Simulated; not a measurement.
# V2Cu2Li2O8, r2SCAN: a self-consistent calculation at fixed positions

Program: an electronic-structure code (development build), plane waves with its own PAW datasets. The cell is strained, with displaced atoms. It was generated, and needn't be a real material.

## Input

Lengths are in Å, energies in eV and positions fractional. Keys for the starting density, mixing and convergence are left out.

```yaml
crystal:
  lattice:
    - [-0.123126, 5.929131, 0.09357]
    - [5.615939, -0.119777, 0.047995]
    - [2.709256, 2.834217, -4.302089]
  atoms:
    - { symbol: V, position: [0.628757, 0.355927, 0.247261] }
    - { symbol: V, position: [0.372275, 0.620821, 0.757541] }
    - { symbol: Cu, position: [3.1e-05, 0.023353, 0.019535] }
    - { symbol: Cu, position: [0.510267, 0.997468, 0.005106] }
    - { symbol: Li, position: [0.003074, 0.000842, 0.495468] }
    - { symbol: Li, position: [0.004148, 0.501437, 0.488841] }
    - { symbol: O, position: [0.226092, 0.232347, 0.511544] }
    - { symbol: O, position: [0.75007, 0.254459, 0.496656] }
    - { symbol: O, position: [0.74936, 0.73878, 0.508914] }
    - { symbol: O, position: [0.276536, 0.747629, 0.4759] }
    - { symbol: O, position: [0.237182, 0.267547, 0.977075] }
    - { symbol: O, position: [0.256714, 0.749227, 0.996097] }
    - { symbol: O, position: [0.762562, 0.251761, 0.999969] }
    - { symbol: O, position: [0.749997, 0.759976, 0.968366] }
kpoints:
  mp_grid: { grid: [4, 4, 4], shift: [0.0, 0.5, 0.0] }
magnetization:
  spin_polarized: false
scf:
  occupations: { method: fermi_dirac }
  lower_state_search: "off"
hamiltonian:
  pseudopotentials: { kind: paw }
  xc: r2scan
basis:
  ecutwfc: 500
```

## Result

- Free energy: -24059.4321 eV per cell, -1718.5309 eV per atom (its zero depends on the PAW datasets)
- Energy extrapolated to zero smearing: -24059.2762 eV per cell
- Valence electrons: 118
- k-points at the start of the run: 32
- Spin: not polarised

Electrons near each atom are the smooth valence density's integral over a sphere (radii in Å: V 1.40, Cu 1.40, Li 1.40, O 0.95). The spheres may overlap, only waves up to 11 Å⁻¹ are summed, and the values aren't ionic charges.

| Atom | Electrons |
|---|---|
| V 1 | 13.48 |
| V 2 | 13.98 |
| Cu 3 | 19.02 |
| Cu 4 | 18.70 |
| Li 5 | 3.60 |
| Li 6 | 3.47 |
| O 7 | 5.59 |
| O 8 | 5.66 |
| O 9 | 5.64 |
| O 10 | 5.65 |
| O 11 | 5.84 |
| O 12 | 5.74 |
| O 13 | 5.82 |
| O 14 | 5.62 |

Long-wave Fourier components of the smooth valence density, as its integral over the cell times exp(-iG·r), in electrons:

| h k l | d, Å | Re | Im |
|---|---|---|---|
| 1 0 0 | 4.979 | -9.26 | 1.13 |
| 1 0 1 | 4.831 | 9.76 | -0.81 |
| 0 1 0 | 4.761 | 19.0 | -3.04 |
| 0 1 1 | 4.684 | 17.1 | -5.41 |
| 0 0 1 | 4.371 | 28.4 | -1.03 |
| 1 -1 0 | 4.163 | -1.36 | 6.37 |
| 1 1 1 | 3.990 | 0.55 | -3.53 |
| 1 -1 -1 | 3.029 | 15.3 | 1.78 |
| 1 -1 1 | 3.000 | -16.4 | 7.38 |
| 1 1 0 | 2.999 | 16.1 | -2.73 |
| 2 0 1 | 2.961 | 8.85 | -4.91 |
| 1 1 2 | 2.897 | -16.3 | -7.14 |
| 0 2 1 | 2.806 | 38.3 | -2.19 |
| 1 0 -1 | 2.649 | -13.6 | 1.86 |

This state isn't known to be the ground state.
